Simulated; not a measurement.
# F6CrHg, PBE +U with spin-orbit coupling: a self-consistent calculation at fixed positions

Program: an electronic-structure code (development build), plane waves with its own PAW datasets. The cell matches entry 1525284 of the Crystallography Open Database, at 1.011 times its volume per atom.

## Input

Lengths are in Å, energies in eV and positions fractional. Keys for the starting density, mixing and convergence are left out.

```yaml
crystal:
  lattice:
    - [2.5730776, 1.48557097, 4.77183463]
    - [-2.5730776, 1.48557097, 4.77183463]
    - [0.0, -2.97113191, 4.77183463]
  atoms:
    - { symbol: F, position: [0.2385, 0.6185, 0.9285] }
    - { symbol: F, position: [0.9285, 0.2385, 0.6185] }
    - { symbol: F, position: [0.6185, 0.9285, 0.2385] }
    - { symbol: F, position: [0.7615, 0.3815, 0.0715] }
    - { symbol: F, position: [0.0715, 0.7615, 0.3815] }
    - { symbol: F, position: [0.3815, 0.0715, 0.7615] }
    - { symbol: Cr, position: [0.0, 0.0, 0.0], spin: 3, spin_axis: [0.0, -0.52856, 0.8489] }
    - { symbol: Hg, position: [0.5, 0.5, 0.5] }
kpoints:
  mp_grid: { grid: [4, 4, 4], shift: [0.5, 0.5, 0.5] }
magnetization:
  noncollinear: true
  spin_orbit: true
scf:
  occupations: { method: fermi_dirac, width: 0.1422 }
hamiltonian:
  pseudopotentials: { kind: paw_fr }
  xc: pbe
  hubbard:
    projectors: all-electron-ortho-atomic
    sites: [{ species: Cr, l: d, u_eff: 5.62 }]
basis:
  ecutwfc: 420
```

## Result

- Free energy: -22077.4585 eV per cell, -2759.6823 eV per atom (its zero depends on the PAW datasets)
- Energy extrapolated to zero smearing: -22077.3338 eV per cell
- Valence electrons: 76
- k-points at the start of the run: 32
- Spin: spinor wavefunctions
- Total spin moment of the cell: about (0.0, -1.1, 1.8) μB

Electrons near each atom are the smooth valence density's integral over a sphere (radii in Å: F 0.96, Cr 1.40, Hg 1.40). The spheres may overlap, only waves up to 11 Å⁻¹ are summed, and the values aren't ionic charges. The spin moments are the program's own, under a smooth weight round each atom that overlaps its neighbours', so an atom can show some of a neighbour's spin and they needn't add up to the total.

| Atom | Electrons | Spin moment (x, y, z), μB |
|---|---|---|
| F 1 | 6.68 | 0.00, -0.04, 0.06 |
| F 2 | 6.68 | 0.00, -0.04, 0.06 |
| F 3 | 6.68 | 0.00, -0.04, 0.06 |
| F 4 | 6.68 | 0.00, -0.04, 0.06 |
| F 5 | 6.68 | 0.00, -0.04, 0.06 |
| F 6 | 6.68 | 0.00, -0.04, 0.06 |
| Cr 7 | 14.32 | 0.00, -1.30, 2.08 |
| Hg 8 | 18.33 | 0.00, 0.07, -0.12 |

Eigenvalues of the Hubbard occupation matrices (spin and orbital together):

- Cr 7 3d: 0.08 0.08 0.08 0.21 0.21 0.28 0.28 0.90 0.91 0.95

Long-wave Fourier components of the smooth valence density, as its integral over the cell times exp(-iG·r), in electrons:

| h k l | d, Å | Re | Im |
|---|---|---|---|
| 1 1 1 | 4.772 | 3.76 | 0.00 |
| 0 1 0 | 4.255 | -1.51 | 0.00 |
| 1 0 0 | 4.255 | -1.51 | 0.00 |
| 0 0 1 | 4.255 | -1.51 | 0.00 |
| 1 1 0 | 3.783 | 26.6 | 0.00 |
| 0 1 1 | 3.783 | 26.6 | 0.00 |
| 1 0 1 | 3.783 | 26.6 | 0.00 |
| 1 2 1 | 2.791 | 19.7 | 0.00 |
| 2 1 1 | 2.791 | 19.7 | 0.00 |
| 1 1 2 | 2.791 | 19.7 | 0.00 |
| 0 1 -1 | 2.573 | 4.54 | 0.00 |
| 1 0 -1 | 2.573 | 4.54 | 0.00 |
| 1 -1 0 | 2.573 | 4.54 | 0.00 |
| 2 2 1 | 2.409 | -3.87 | 0.00 |

This state isn't known to be the ground state.
